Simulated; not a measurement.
# Os2B4, a composed functional: a self-consistent calculation at fixed positions

Program: an electronic-structure code (development build), plane waves with its own PAW datasets. The cell matches entry 1510803 of the Crystallography Open Database, at 0.962 times its volume per atom.

## Input

Lengths are in Å, energies in eV and positions fractional. Keys for the starting density, mixing and convergence are left out.

```yaml
crystal:
  lattice:
    - [4.6236539, 0.0, 0.0]
    - [0.0, 2.83499872, 0.0]
    - [0.0, 0.0, 4.04322937]
  atoms:
    - { symbol: Os, position: [0.25, 0.25, 0.1535] }
    - { symbol: Os, position: [0.75, 0.75, 0.8465] }
    - { symbol: B, position: [0.058, 0.25, 0.632] }
    - { symbol: B, position: [0.442, 0.25, 0.632] }
    - { symbol: B, position: [0.558, 0.75, 0.368] }
    - { symbol: B, position: [0.942, 0.75, 0.368] }
kpoints:
  mp_grid: { grid: [4, 6, 5], shift: [0.5, 0.0, 0.5] }
magnetization:
  spin_polarized: false
scf:
  occupations: { method: fermi_dirac, width: 0.0481 }
  lower_state_search: "off"
hamiltonian:
  pseudopotentials: { kind: paw }
  xc: { exchange: { b88: 0.35, rpw86: 0.65 }, correlation: pbe }
basis:
  ecutwfc: 420
```

## Result

- Free energy: -23526.4839 eV per cell, -3921.0806 eV per atom (its zero depends on the PAW datasets)
- Energy extrapolated to zero smearing: -23526.4791 eV per cell
- Valence electrons: 44
- k-points at the start of the run: 24
- Spin: not polarised

Electrons near each atom are the smooth valence density's integral over a sphere (radii in Å: Os 1.40, B 1.15). The spheres may overlap, only waves up to 11 Å⁻¹ are summed, and the values aren't ionic charges.

| Atom | Electrons |
|---|---|
| Os 1 | 15.51 |
| Os 2 | 15.51 |
| B 3 | 3.55 |
| B 4 | 3.55 |
| B 5 | 3.55 |
| B 6 | 3.55 |

Long-wave Fourier components of the smooth valence density, as its integral over the cell times exp(-iG·r), in electrons:

| h k l | d, Å | Re | Im |
|---|---|---|---|
| 0 0 1 | 4.043 | 7.78 | 0.00 |
| 1 0 1 | 3.044 | -13.6 | 0.00 |
| 1 0 -1 | 3.044 | 13.6 | 0.00 |
| 1 1 0 | 2.417 | -15.3 | 0.00 |
| 1 -1 0 | 2.417 | 15.3 | 0.00 |
| 0 1 1 | 2.321 | -8.31 | 0.00 |
| 0 1 -1 | 2.321 | 8.31 | 0.00 |
| 2 0 0 | 2.312 | -10.5 | 0.00 |
| 1 1 1 | 2.075 | -5.50 | 0.00 |
| 1 1 -1 | 2.075 | -5.50 | 0.00 |
| 1 -1 1 | 2.075 | 5.50 | 0.00 |
| 1 -1 -1 | 2.075 | 5.50 | 0.00 |
| 0 0 2 | 2.022 | -4.07 | 0.00 |
| 2 0 1 | 2.007 | -6.89 | 0.00 |

This state isn't known to be the ground state.
